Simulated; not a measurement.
# TiIr, a composed functional: a self-consistent calculation at fixed positions

Program: an electronic-structure code (development build), plane waves with its own PAW datasets. The cell is a known structure type with other elements put in, at an estimated volume. It was generated, and needn't be a real material.

## Input

Lengths are in Å, energies in eV and positions fractional. Keys for the starting density, mixing and convergence are left out.

```yaml
crystal:
  lattice:
    - [3.115904, 0.0, 0.0]
    - [0.0, 3.115904, 0.0]
    - [0.0, 0.0, 3.115904]
  atoms:
    - { symbol: Ti, position: [0.5, 0.5, 0.5] }
    - { symbol: Ir, position: [0.0, 0.0, 0.0] }
kpoints:
  mp_grid: { grid: [4, 4, 4], shift: [0, 0, 0] }
magnetization:
  spin_polarized: false
scf:
  occupations: { method: gaussian, width: 0.0131 }
hamiltonian:
  pseudopotentials: { kind: paw }
  xc: { exchange: pbe, correlation: pbe, exx: { coeff: 0.268 } }
basis:
  ecutwfc: 420
```

## Result

The hybrid ran on the mesh above. Its free energy and density were then corrected to a 6×6×6 mesh, by adding the change that a PBE run showed between the two meshes.

- Free energy: -14435.0127 eV per cell, -7217.5063 eV per atom (its zero depends on the PAW datasets)
- Valence electrons: 29
- k-points at the start of the run: 10
- Spin: not polarised

Electrons near each atom are the smooth valence density's integral over a sphere (radii in Å: Ti 1.40, Ir 1.40). The spheres may overlap, only waves up to 11 Å⁻¹ are summed, and the values aren't ionic charges.

| Atom | Electrons |
|---|---|
| Ti 1 | 11.06 |
| Ir 2 | 16.12 |

Long-wave Fourier components of the smooth valence density, as its integral over the cell times exp(-iG·r), in electrons:

| h k l | d, Å | Re | Im |
|---|---|---|---|
| 0 0 1 | 3.116 | 2.91 | 0.00 |
| 0 1 0 | 3.116 | 2.91 | 0.00 |
| 1 0 0 | 3.116 | 2.91 | 0.00 |
| 0 1 1 | 2.203 | 11.9 | 0.00 |
| 0 1 -1 | 2.203 | 11.9 | 0.00 |
| 1 0 1 | 2.203 | 11.9 | 0.00 |
| 1 0 -1 | 2.203 | 11.9 | 0.00 |
| 1 1 0 | 2.203 | 11.9 | 0.00 |
| 1 -1 0 | 2.203 | 11.9 | 0.00 |
| 1 1 1 | 1.799 | 0.42 | 0.00 |
| 1 1 -1 | 1.799 | 0.42 | 0.00 |
| 1 -1 1 | 1.799 | 0.42 | 0.00 |
| 1 -1 -1 | 1.799 | 0.42 | 0.00 |
| 0 0 2 | 1.558 | 6.35 | 0.00 |

A later search on this cell and these settings reached a state 14 meV per atom lower, so the state above isn't the ground state.
